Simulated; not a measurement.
# Br8Sr4, PBE: a self-consistent calculation at fixed positions

Program: an electronic-structure code (development build), plane waves with its own PAW datasets. The cell is a slab in vacuum. It was generated, and needn't be a real material.

## Input

Lengths are in Å, energies in eV and positions fractional. Keys for the starting density, mixing and convergence are left out.

```yaml
crystal:
  lattice:
    - [8.881148, 0.0, 0.0]
    - [0.138665, 10.969484, 0.0]
    - [0.0, 0.0, 19.27033146]
  atoms:
    - { symbol: Br, position: [0.105083, 0.099758, 0.44541144] }
    - { symbol: Br, position: [0.879578, 0.896634, 0.53903168] }
    - { symbol: Br, position: [0.630079, 0.392778, 0.54993325] }
    - { symbol: Br, position: [0.3838, 0.608293, 0.44344178] }
    - { symbol: Br, position: [0.848099, 0.61479, 0.4422304] }
    - { symbol: Br, position: [0.155533, 0.360359, 0.55875781] }
    - { symbol: Br, position: [0.359634, 0.903329, 0.55287336] }
    - { symbol: Br, position: [0.66905, 0.097649, 0.44109257] }
    - { symbol: Sr, position: [0.1023, 0.808427, 0.44231663] }
    - { symbol: Sr, position: [0.910112, 0.208394, 0.55663345] }
    - { symbol: Sr, position: [0.630026, 0.686538, 0.55890743] }
    - { symbol: Sr, position: [0.406077, 0.312193, 0.44196074] }
kpoints:
  mp_grid: { grid: [2, 2, 1], shift: [0.5, 0.5, 0.0] }
magnetization:
  spin_polarized: false
scf:
  occupations: { method: gaussian, width: 0.2054 }
  lower_state_search: "off"
hamiltonian:
  pseudopotentials: { kind: paw }
  xc: pbe
efield:
  axis: 3
  dipole_correction: true
basis:
  ecutwfc: 420
```

## Result

- Free energy: -36463.4186 eV per cell, -3038.6182 eV per atom (its zero depends on the PAW datasets)
- Energy extrapolated to zero smearing: -36463.4186 eV per cell
- Valence electrons: 96
- k-points at the start of the run: 2
- Spin: not polarised

Electrons near each atom are the smooth valence density's integral over a sphere (radii in Å: Br 1.40, Sr 1.40). The spheres may overlap, only waves up to 11 Å⁻¹ are summed, and the values aren't ionic charges.

| Atom | Electrons |
|---|---|
| Br 1 | 6.09 |
| Br 2 | 6.11 |
| Br 3 | 6.10 |
| Br 4 | 6.07 |
| Br 5 | 6.08 |
| Br 6 | 6.12 |
| Br 7 | 6.03 |
| Br 8 | 6.04 |
| Sr 9 | 7.94 |
| Sr 10 | 7.98 |
| Sr 11 | 7.90 |
| Sr 12 | 7.90 |

Long-wave Fourier components of the smooth valence density, as its integral over the cell times exp(-iG·r), in electrons:

| h k l | d, Å | Re | Im |
|---|---|---|---|
| 0 0 1 | 19.270 | -88.4 | -1.18 |
| 0 1 0 | 10.970 | 0.80 | -0.91 |
| 0 0 2 | 9.635 | 67.7 | 1.85 |
| 0 1 1 | 9.533 | 0.35 | 0.12 |
| 0 1 -1 | 9.533 | -2.15 | 1.35 |
| 1 0 0 | 8.880 | 1.77 | 2.36 |
| 1 0 1 | 8.065 | -6.39 | -2.32 |
| 1 0 -1 | 8.065 | 2.92 | -2.30 |
| 0 1 2 | 7.239 | -0.99 | 0.71 |
| 0 1 -2 | 7.239 | 3.33 | -1.30 |
| 1 1 0 | 6.945 | 10.7 | -1.90 |
| 1 -1 0 | 6.860 | 13.8 | -0.52 |
| 1 1 1 | 6.534 | -1.20 | -0.32 |
| 1 1 -1 | 6.534 | -18.8 | 3.64 |

This state isn't known to be the ground state.
